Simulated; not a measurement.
# Hg4Tl7, PBE: a self-consistent calculation at fixed positions

Program: an electronic-structure code (development build), plane waves with its own PAW datasets. The cell is a crystal's, with a point defect. It was generated, and needn't be a real material.

## Input

Lengths are in Å, energies in eV and positions fractional. Keys for the starting density, mixing and convergence are left out.

```yaml
crystal:
  lattice:
    - [0.121893, 7.663727, 5.918214]
    - [3.721095, -3.739518, 2.918401]
    - [3.869598, 3.874716, -2.93565]
  atoms:
    - { symbol: Hg, position: [0.132886, 0.112544, 0.879245] }
    - { symbol: Hg, position: [0.618539, 0.627228, 0.377111] }
    - { symbol: Hg, position: [0.382505, 0.373895, 0.61221] }
    - { symbol: Hg, position: [0.873871, 0.854301, 0.123329] }
    - { symbol: Tl, position: [0.331108, 0.833166, 0.481045] }
    - { symbol: Tl, position: [0.827182, 0.326651, 0.976635] }
    - { symbol: Tl, position: [0.076419, 0.25323, 0.434898] }
    - { symbol: Tl, position: [0.584126, 0.76854, 0.920772] }
    - { symbol: Tl, position: [0.170545, 0.675574, 0.021947] }
    - { symbol: Tl, position: [0.420916, 0.268233, 0.082813] }
    - { symbol: Tl, position: [0.915064, 0.756607, 0.582132] }
kpoints:
  mp_grid: { grid: [2, 3, 3], shift: [0.0, 0.5, 0.5] }
magnetization:
  spin_polarized: false
scf:
  occupations: { method: fermi_dirac }
  lower_state_search: "off"
hamiltonian:
  pseudopotentials: { kind: paw }
  xc: pbe
basis:
  ecutwfc: 420
```

## Result

- Free energy: -135362.1122 eV per cell, -12305.6466 eV per atom (its zero depends on the PAW datasets)
- Energy extrapolated to zero smearing: -135362.0130 eV per cell
- Valence electrons: 171
- k-points at the start of the run: 10
- Spin: not polarised

Electrons near each atom are the smooth valence density's integral over a sphere (radii in Å: Hg 1.40, Tl 1.40). The spheres may overlap, only waves up to 11 Å⁻¹ are summed, and the values aren't ionic charges.

| Atom | Electrons |
|---|---|
| Hg 1 | 18.58 |
| Hg 2 | 18.58 |
| Hg 3 | 18.58 |
| Hg 4 | 18.58 |
| Tl 5 | 11.22 |
| Tl 6 | 11.20 |
| Tl 7 | 11.21 |
| Tl 8 | 11.21 |
| Tl 9 | 11.22 |
| Tl 10 | 11.23 |
| Tl 11 | 11.22 |

Long-wave Fourier components of the smooth valence density, as its integral over the cell times exp(-iG·r), in electrons:

| h k l | d, Å | Re | Im |
|---|---|---|---|
| 1 0 0 | 9.362 | 3.65 | -10.0 |
| 0 0 1 | 5.949 | 9.55 | -1.45 |
| 0 1 0 | 5.803 | -4.69 | 11.9 |
| 1 0 1 | 5.480 | 37.7 | 10.9 |
| 1 -1 0 | 5.289 | 56.8 | -3.07 |
| 2 0 0 | 4.681 | 5.51 | 8.40 |
| 1 0 -1 | 4.661 | -1.26 | 6.91 |
| 1 -1 1 | 4.658 | -10.2 | -2.93 |
| 0 1 -1 | 4.643 | 1.80 | -8.49 |
| 1 1 0 | 4.640 | -3.36 | -7.15 |
| 2 0 1 | 4.043 | -8.59 | -9.44 |
| 2 -1 0 | 3.933 | -7.23 | 4.58 |
| 2 -1 1 | 3.818 | 31.8 | -12.6 |
| 0 1 1 | 3.793 | 33.7 | -2.43 |

This state isn't known to be the ground state.
